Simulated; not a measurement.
# Rh4Si4Nb4, r2SCAN: a self-consistent calculation at fixed positions

Program: an electronic-structure code (development build), plane waves with its own PAW datasets. The cell is strained, with displaced atoms. It was generated, and needn't be a real material.

## Input

Lengths are in Å, energies in eV and positions fractional. Keys for the starting density, mixing and convergence are left out.

```yaml
crystal:
  lattice:
    - [6.509709, 0.045911, 0.109605]
    - [0.026952, 3.825607, 0.074293]
    - [0.125197, 0.144556, 7.10294]
  atoms:
    - { symbol: Rh, position: [0.130813, 0.250875, 0.546186] }
    - { symbol: Rh, position: [0.364637, 0.755536, 0.056682] }
    - { symbol: Rh, position: [0.670541, 0.288284, 0.913182] }
    - { symbol: Rh, position: [0.886315, 0.784154, 0.456704] }
    - { symbol: Si, position: [0.798749, 0.249331, 0.604305] }
    - { symbol: Si, position: [0.755186, 0.786227, 0.11807] }
    - { symbol: Si, position: [0.247783, 0.267176, 0.821258] }
    - { symbol: Si, position: [0.246633, 0.763372, 0.395768] }
    - { symbol: Nb, position: [0.048155, 0.256342, 0.196507] }
    - { symbol: Nb, position: [0.491278, 0.77305, 0.672637] }
    - { symbol: Nb, position: [0.563222, 0.218093, 0.337297] }
    - { symbol: Nb, position: [0.990397, 0.769354, 0.838688] }
kpoints:
  mp_grid: { grid: [3, 5, 3], shift: [0.5, 0.5, 0.0] }
magnetization:
  spin_polarized: false
scf:
  occupations: { method: fermi_dirac }
  lower_state_search: "off"
hamiltonian:
  pseudopotentials: { kind: paw }
  xc: r2scan
basis:
  ecutwfc: 500
```

## Result

- Free energy: -46479.0813 eV per cell, -3873.2568 eV per atom (its zero depends on the PAW datasets)
- Energy extrapolated to zero smearing: -46478.9985 eV per cell
- Valence electrons: 136
- k-points at the start of the run: 23
- Spin: not polarised

Electrons near each atom are the smooth valence density's integral over a sphere (radii in Å: Rh 1.40, Si 1.40, Nb 1.40). The spheres may overlap, only waves up to 11 Å⁻¹ are summed, and the values aren't ionic charges.

| Atom | Electrons |
|---|---|
| Rh 1 | 17.28 |
| Rh 2 | 16.38 |
| Rh 3 | 16.57 |
| Rh 4 | 17.04 |
| Si 5 | 4.73 |
| Si 6 | 3.89 |
| Si 7 | 4.14 |
| Si 8 | 4.22 |
| Nb 9 | 11.31 |
| Nb 10 | 11.36 |
| Nb 11 | 11.32 |
| Nb 12 | 11.47 |

Long-wave Fourier components of the smooth valence density, as the integral over the cell of the density times exp(-iG·r), in electrons:

| h k l | d, Å | Re | Im |
|---|---|---|---|
| 0 0 1 | 7.096 | -4.79 | 2.93 |
| 1 0 0 | 6.506 | 6.04 | 1.68 |
| 1 0 1 | 4.879 | -20.1 | -1.36 |
| 1 0 -1 | 4.716 | -13.4 | 1.46 |
| 0 1 0 | 3.823 | 4.14 | 0.07 |
| 0 0 2 | 3.548 | 17.5 | 4.81 |
| 0 1 1 | 3.422 | -11.5 | 1.79 |
| 1 1 0 | 3.315 | 4.35 | -2.31 |
| 0 1 -1 | 3.312 | 0.81 | 5.69 |
| 1 -1 0 | 3.277 | -2.23 | 2.24 |
| 2 0 0 | 3.253 | 13.7 | -5.33 |
| 1 0 2 | 3.160 | -18.2 | 1.06 |
| 1 0 -2 | 3.071 | 26.2 | -3.17 |
| 1 1 1 | 3.065 | 26.0 | -2.60 |

This state isn't known to be the ground state.
